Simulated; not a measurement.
# Cu2Ba2Te6Y2, r2SCAN: a self-consistent calculation at fixed positions

Program: an electronic-structure code (development build), plane waves with its own PAW datasets. The cell is a slab in vacuum. It was generated, and needn't be a real material.

## Input

Lengths are in Å, energies in eV and positions fractional. Keys for the starting density, mixing and convergence are left out.

```yaml
crystal:
  lattice:
    - [11.900688, 0.0, 0.0]
    - [0.716349, -7.578869, 0.0]
    - [0.0, 0.0, 20.26124082]
  atoms:
    - { symbol: Cu, position: [0.824043, 0.146211, 0.52629915] }
    - { symbol: Cu, position: [0.279697, 0.970182, 0.44087196] }
    - { symbol: Ba, position: [0.854949, 0.627812, 0.57468869] }
    - { symbol: Ba, position: [0.353245, 0.644684, 0.57925789] }
    - { symbol: Te, position: [0.982908, 0.339355, 0.4637624] }
    - { symbol: Te, position: [0.458099, 0.750543, 0.41952021] }
    - { symbol: Te, position: [0.128551, 0.794643, 0.49344602] }
    - { symbol: Te, position: [0.643406, 0.367166, 0.54245863] }
    - { symbol: "Y", position: [0.112252, 0.115781, 0.58047979] }
    - { symbol: "Y", position: [0.550817, 0.061227, 0.4781464] }
    - { symbol: Te, position: [0.769057, 0.895976, 0.4451074] }
    - { symbol: Te, position: [0.327619, 0.231724, 0.51363405] }
kpoints:
  mp_grid: { grid: [2, 3, 1], shift: [0.0, 0.0, 0.0] }
magnetization:
  spin_polarized: false
scf:
  occupations: { method: fermi_dirac }
  lower_state_search: "off"
hamiltonian:
  pseudopotentials: { kind: paw }
  xc: r2scan
efield:
  axis: 3
  dipole_correction: true
basis:
  ecutwfc: 500
```

## Result

- Free energy: -74886.2652 eV per cell, -6240.5221 eV per atom (its zero depends on the PAW datasets)
- Energy extrapolated to zero smearing: -74886.1709 eV per cell
- Valence electrons: 176
- k-points at the start of the run: 4
- Spin: not polarised

Electrons near each atom are the smooth valence density's integral over a sphere (radii in Å: Cu 1.40, Ba 1.40, Te 1.40, Y 1.40). The spheres may overlap, only waves up to 11 Å⁻¹ are summed, and the values aren't ionic charges.

| Atom | Electrons |
|---|---|
| Cu 1 | 18.28 |
| Cu 2 | 18.37 |
| Ba 3 | 7.32 |
| Ba 4 | 7.32 |
| Te 5 | 14.02 |
| Te 6 | 14.13 |
| Te 7 | 14.16 |
| Te 8 | 14.19 |
| Y 9 | 8.70 |
| Y 10 | 8.79 |
| Te 11 | 14.16 |
| Te 12 | 14.23 |

Long-wave Fourier components of the smooth valence density, as its integral over the cell times exp(-iG·r), in electrons:

| h k l | d, Å | Re | Im |
|---|---|---|---|
| 0 0 1 | 20.261 | -164 | -3.04 |
| 1 0 0 | 11.848 | -0.74 | -4.74 |
| 1 0 1 | 10.228 | -4.76 | 10.6 |
| 1 0 -1 | 10.228 | 4.15 | -3.41 |
| 0 0 2 | 10.131 | 133 | 6.63 |
| 1 0 2 | 7.700 | 12.1 | -11.7 |
| 1 0 -2 | 7.700 | -5.78 | 10.3 |
| 0 1 0 | 7.579 | 33.7 | -8.99 |
| 0 1 1 | 7.098 | -19.4 | -0.71 |
| 0 1 -1 | 7.098 | -44.9 | 22.9 |
| 0 0 3 | 6.754 | -91.8 | -10.1 |
| 1 1 0 | 6.676 | 16.0 | -21.8 |
| 1 1 1 | 6.341 | -22.2 | 26.8 |
| 1 1 -1 | 6.341 | -7.99 | 9.17 |

This state isn't known to be the ground state.
